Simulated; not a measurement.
# PdRb2Cl6, r2SCAN: a self-consistent calculation at fixed positions

Program: an electronic-structure code (development build), plane waves with its own PAW datasets. The cell is a known structure type with other elements put in, at an estimated volume. It was generated, and needn't be a real material.

## Input

Lengths are in Å, energies in eV and positions fractional. Keys for the starting density, mixing and convergence are left out.

```yaml
crystal:
  lattice:
    - [0.0, 4.76836, 4.76836]
    - [4.76836, 0.0, 4.76836]
    - [4.76836, 4.76836, 0.0]
  atoms:
    - { symbol: Pd, position: [0.0, 0.0, 0.0] }
    - { symbol: Rb, position: [0.25, 0.25, 0.25] }
    - { symbol: Rb, position: [0.75, 0.75, 0.75] }
    - { symbol: Cl, position: [0.75, 0.25, 0.25] }
    - { symbol: Cl, position: [0.25, 0.75, 0.25] }
    - { symbol: Cl, position: [0.25, 0.75, 0.75] }
    - { symbol: Cl, position: [0.75, 0.25, 0.75] }
    - { symbol: Cl, position: [0.25, 0.25, 0.75] }
    - { symbol: Cl, position: [0.75, 0.75, 0.25] }
kpoints:
  mp_grid: { grid: [3, 3, 3], shift: [0.0, 0.0, 0.0] }
magnetization:
  spin_polarized: false
scf:
  occupations: { method: fermi_dirac }
  lower_state_search: "off"
hamiltonian:
  pseudopotentials: { kind: paw }
  xc: r2scan
basis:
  ecutwfc: 500
```

## Result

- Free energy: -20055.2826 eV per cell, -2228.3647 eV per atom (its zero depends on the PAW datasets)
- Energy extrapolated to zero smearing: -20055.2808 eV per cell
- Valence electrons: 78
- k-points at the start of the run: 4
- Spin: not polarised

Electrons near each atom are the smooth valence density's integral over a sphere (radii in Å: Pd 1.40, Rb 1.40, Cl 1.28). The spheres may overlap, only waves up to 11 Å⁻¹ are summed, and the values aren't ionic charges.

| Atom | Electrons |
|---|---|
| Pd 1 | 17.28 |
| Rb 2 | 7.48 |
| Rb 3 | 7.48 |
| Cl 4 | 6.19 |
| Cl 5 | 6.19 |
| Cl 6 | 6.19 |
| Cl 7 | 6.19 |
| Cl 8 | 6.19 |
| Cl 9 | 6.19 |

Long-wave Fourier components of the smooth valence density, as its integral over the cell times exp(-iG·r), in electrons:

| h k l | d, Å | Re | Im |
|---|---|---|---|
| 0 0 1 | 5.506 | 15.5 | 0.00 |
| 0 1 0 | 5.506 | 15.5 | 0.00 |
| 1 0 0 | 5.506 | 15.5 | 0.00 |
| 1 1 1 | 5.506 | 15.5 | 0.00 |
| 0 1 1 | 4.768 | 12.6 | 0.00 |
| 1 0 1 | 4.768 | 12.6 | 0.00 |
| 1 1 0 | 4.768 | 12.6 | 0.00 |
| 0 1 -1 | 3.372 | 13.7 | 0.00 |
| 1 0 -1 | 3.372 | 13.7 | 0.00 |
| 1 1 2 | 3.372 | 13.7 | 0.00 |
| 1 -1 0 | 3.372 | 13.7 | 0.00 |
| 1 2 1 | 3.372 | 13.7 | 0.00 |
| 2 1 1 | 3.372 | 13.7 | 0.00 |
| 0 1 2 | 2.875 | 11.1 | 0.00 |

This state isn't known to be the ground state.
